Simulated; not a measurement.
# Li2TlMg, r2SCAN: a self-consistent calculation at fixed positions

Program: an electronic-structure code (development build), plane waves with its own PAW datasets. The cell is strained, with displaced atoms. It was generated, and needn't be a real material.

## Input

Lengths are in Å, energies in eV and positions fractional. Keys for the starting density, mixing and convergence are left out.

```yaml
crystal:
  lattice:
    - [-0.090034, 3.425236, 3.309625]
    - [3.576855, -0.086479, 3.306069]
    - [3.504755, 3.349581, -0.014379]
  atoms:
    - { symbol: Li, position: [0.15707, 0.307259, 0.292167] }
    - { symbol: Li, position: [0.775782, 0.762199, 0.717071] }
    - { symbol: Tl, position: [0.482065, 0.48154, 0.468828] }
    - { symbol: Mg, position: [0.978571, 0.013696, 0.044935] }
kpoints:
  mp_grid: { grid: [5, 5, 5], shift: [0.5, 0.5, 0.0] }
magnetization:
  spin_polarized: false
scf:
  occupations: { method: fermi_dirac }
  lower_state_search: "off"
hamiltonian:
  pseudopotentials: { kind: paw }
  xc: r2scan
basis:
  ecutwfc: 500
```

## Result

- Free energy: -13795.7741 eV per cell, -3448.9435 eV per atom (its zero depends on the PAW datasets)
- Energy extrapolated to zero smearing: -13795.7514 eV per cell
- Valence electrons: 29
- k-points at the start of the run: 63
- Spin: not polarised

Electrons near each atom are the smooth valence density's integral over a sphere (radii in Å: Li 1.40, Tl 1.40, Mg 1.40). The spheres may overlap, only waves up to 11 Å⁻¹ are summed, and the values aren't ionic charges.

| Atom | Electrons |
|---|---|
| Li 1 | 2.73 |
| Li 2 | 2.67 |
| Tl 3 | 11.36 |
| Mg 4 | 8.79 |

Long-wave Fourier components of the smooth valence density, as its integral over the cell times exp(-iG·r), in electrons:

| h k l | d, Å | Re | Im |
|---|---|---|---|
| 1 0 0 | 4.031 | 0.49 | 0.39 |
| 0 1 0 | 4.026 | -1.66 | -1.59 |
| 0 0 1 | 3.922 | -2.14 | -3.90 |
| 1 1 1 | 3.900 | -0.36 | -5.45 |
| 0 1 1 | 3.583 | 11.2 | 0.70 |
| 1 0 1 | 3.428 | 11.0 | 0.57 |
| 1 1 0 | 3.315 | 11.0 | 2.13 |
| 1 -1 0 | 2.536 | 14.5 | 2.60 |
| 1 0 -1 | 2.440 | 13.6 | 2.81 |
| 1 2 1 | 2.427 | 13.6 | -0.12 |
| 1 1 2 | 2.422 | 12.9 | -0.32 |
| 0 1 -1 | 2.387 | 14.4 | 0.23 |
| 2 1 1 | 2.379 | 13.6 | 2.44 |
| 1 -1 -1 | 2.166 | -0.84 | 2.84 |

This state isn't known to be the ground state.
